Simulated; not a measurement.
# Y6H12, PBE: a self-consistent calculation at fixed positions

Program: an electronic-structure code (development build), plane waves with its own PAW datasets. The cell is a slab in vacuum. It was generated, and needn't be a real material.

## Input

Lengths are in Å, energies in eV and positions fractional. Keys for the starting density, mixing and convergence are left out.

```yaml
crystal:
  lattice:
    - [3.73209, 0.0, 0.0]
    - [1.836997, -3.252786, 0.0]
    - [0.0, 0.0, 28.498213]
  atoms:
    - { symbol: "Y", position: [0.24465, 0.31107, 0.10147] }
    - { symbol: "Y", position: [0.543664, 0.597799, 0.204436] }
    - { symbol: "Y", position: [0.927958, 0.985916, 0.307238] }
    - { symbol: "Y", position: [0.23877, 0.220886, 0.424582] }
    - { symbol: "Y", position: [0.599166, 0.569442, 0.522104] }
    - { symbol: "Y", position: [0.837225, 0.975147, 0.628919] }
    - { symbol: H, position: [0.366144, 0.257791, 0.012845] }
    - { symbol: H, position: [0.583836, 0.627335, 0.118518] }
    - { symbol: H, position: [0.959122, 0.988307, 0.234275] }
    - { symbol: H, position: [0.192047, 0.303456, 0.341903] }
    - { symbol: H, position: [0.613406, 0.587325, 0.44083] }
    - { symbol: H, position: [0.920464, 0.959211, 0.557481] }
    - { symbol: H, position: [0.941826, 0.024431, 0.078482] }
    - { symbol: H, position: [0.273565, 0.304677, 0.178733] }
    - { symbol: H, position: [0.645407, 0.644267, 0.283347] }
    - { symbol: H, position: [0.826751, 0.021269, 0.385039] }
    - { symbol: H, position: [0.245939, 0.274231, 0.488742] }
    - { symbol: H, position: [0.61468, 0.68141, 0.61755] }
kpoints:
  mp_grid: { grid: [6, 6, 1], shift: [0.0, 0.0, 0.0] }
magnetization:
  spin_polarized: false
scf:
  occupations: { method: fermi_dirac }
  lower_state_search: "off"
hamiltonian:
  pseudopotentials: { kind: paw }
  xc: pbe
basis:
  ecutwfc: 420
```

## Result

- Free energy: -23288.0941 eV per cell, -1293.7830 eV per atom (its zero depends on the PAW datasets)
- Energy extrapolated to zero smearing: -23287.9724 eV per cell
- Valence electrons: 78
- k-points at the start of the run: 20
- Spin: not polarised

Electrons near each atom are the smooth valence density's integral over a sphere (radii in Å: Y 1.40, H 0.66). The spheres may overlap, only waves up to 11 Å⁻¹ are summed, and the values aren't ionic charges.

| Atom | Electrons |
|---|---|
| Y 1 | 8.85 |
| Y 2 | 8.91 |
| Y 3 | 8.89 |
| Y 4 | 8.98 |
| Y 5 | 8.81 |
| Y 6 | 8.99 |
| H 7 | 0.49 |
| H 8 | 0.69 |
| H 9 | 0.71 |
| H 10 | 0.66 |
| H 11 | 0.70 |
| H 12 | 0.68 |
| H 13 | 0.67 |
| H 14 | 0.71 |
| H 15 | 0.68 |
| H 16 | 0.66 |
| H 17 | 0.73 |
| H 18 | 0.75 |

Long-wave Fourier components of the smooth valence density, as the integral over the cell of the density times exp(-iG·r), in electrons:

| h k l | d, Å | Re | Im |
|---|---|---|---|
| 0 0 1 | 28.498 | -21.9 | -27.7 |
| 0 0 2 | 14.249 | 3.52 | -15.1 |
| 0 0 3 | 9.499 | -5.11 | 2.20 |
| 0 0 4 | 7.125 | -7.38 | -2.23 |
| 0 0 5 | 5.700 | -2.67 | -6.69 |
| 0 0 6 | 4.750 | -2.21 | 8.47 |
| 0 0 7 | 4.071 | -6.67 | 0.52 |
| 0 0 8 | 3.562 | -2.47 | -0.69 |
| 0 1 0 | 3.253 | 0.88 | -4.59 |
| 1 0 0 | 3.250 | -1.37 | 1.56 |
| 0 1 1 | 3.232 | -8.47 | 1.00 |
| 0 1 -1 | 3.232 | -0.55 | -5.19 |
| 1 0 1 | 3.229 | -7.41 | -6.36 |
| 1 0 -1 | 3.229 | 4.74 | -8.60 |

This state isn't known to be the ground state.
